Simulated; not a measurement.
# C2OH4, revPBE0: a self-consistent calculation at fixed positions

Program: an electronic-structure code (development build), plane waves with its own PAW datasets. The system is an isolated atom, molecule or cluster in a periodic box.

## Input

Lengths are in Å, energies in eV and positions fractional. Keys for the starting density, mixing and convergence are left out.

```yaml
crystal:
  lattice:
    - [10.877933, 0.0, 0.0]
    - [0.0, 11.066238, 0.0]
    - [0.0, 0.0, 9.938471]
  atoms:
    - { symbol: C, position: [0.418323494, 0.522308705, 0.517118597], spin: -1.0 }
    - { symbol: C, position: [0.550038099, 0.496587898, 0.47978477] }
    - { symbol: O, position: [0.575557035, 0.386907079, 0.431232002], spin: 1.0 }
    - { symbol: H, position: [0.391054416, 0.464414964, 0.593078531] }
    - { symbol: H, position: [0.405180468, 0.613092921, 0.538386699] }
    - { symbol: H, position: [0.583236663, 0.568864146, 0.406921469] }
    - { symbol: H, position: [0.608945584, 0.514370503, 0.566840953] }
kpoints:
  mp_grid: { grid: [1, 1, 1], shift: [0, 0, 0] }
magnetization:
  spin_polarized: true
scf:
  occupations: { method: fermi_dirac, width: 0.0858 }
hamiltonian:
  pseudopotentials: { kind: paw }
  xc: revpbe0
basis:
  ecutwfc: 420
```

## Result

- Free energy: -1131.7229 eV per cell, -161.6747 eV per atom (its zero depends on the PAW datasets)
- Energy extrapolated to zero smearing: -1131.7229 eV per cell
- Valence electrons: 18
- k-points at the start of the run: 1
- Spin: collinear
- Total spin moment of the cell: about 0.0 μB

Electrons near each atom are the smooth valence density's integral over a sphere (radii in Å: C 1.06, O 0.95, H 0.66). The spheres may overlap, only waves up to 11 Å⁻¹ are summed, and the values aren't ionic charges. The spin moments are the program's own, from other spheres that don't overlap.

| Atom | Electrons | Spin moment, μB |
|---|---|---|
| C 1 | 4.39 | -0.15 |
| C 2 | 5.01 | 0.00 |
| O 3 | 5.67 | 0.48 |
| H 4 | 0.95 | 0.00 |
| H 5 | 0.95 | 0.00 |
| H 6 | 0.82 | 0.04 |
| H 7 | 0.85 | 0.02 |

Long-wave Fourier components of the smooth valence density, as its integral over the cell times exp(-iG·r), in electrons:

| h k l | d, Å | Re | Im |
|---|---|---|---|
| 0 1 0 | 11.066 | -15.5 | -2.64 |
| 1 0 0 | 10.878 | -15.3 | 1.91 |
| 0 0 1 | 9.938 | -16.2 | -2.03 |
| 1 1 0 | 7.758 | 15.2 | 1.01 |
| 1 -1 0 | 7.758 | 11.2 | -3.64 |
| 0 1 1 | 7.394 | 12.5 | 3.64 |
| 0 1 -1 | 7.394 | 15.6 | 0.89 |
| 1 0 1 | 7.337 | 15.7 | 0.25 |
| 1 0 -1 | 7.337 | 11.9 | -3.47 |
| 1 1 1 | 6.115 | -14.0 | -2.81 |
| 1 1 -1 | 6.115 | -13.6 | 1.02 |
| 1 -1 1 | 6.115 | -13.0 | 2.42 |
| 1 -1 -1 | 6.115 | -7.25 | 3.78 |
| 0 2 0 | 5.533 | 9.67 | 3.40 |

This state isn't known to be the ground state.
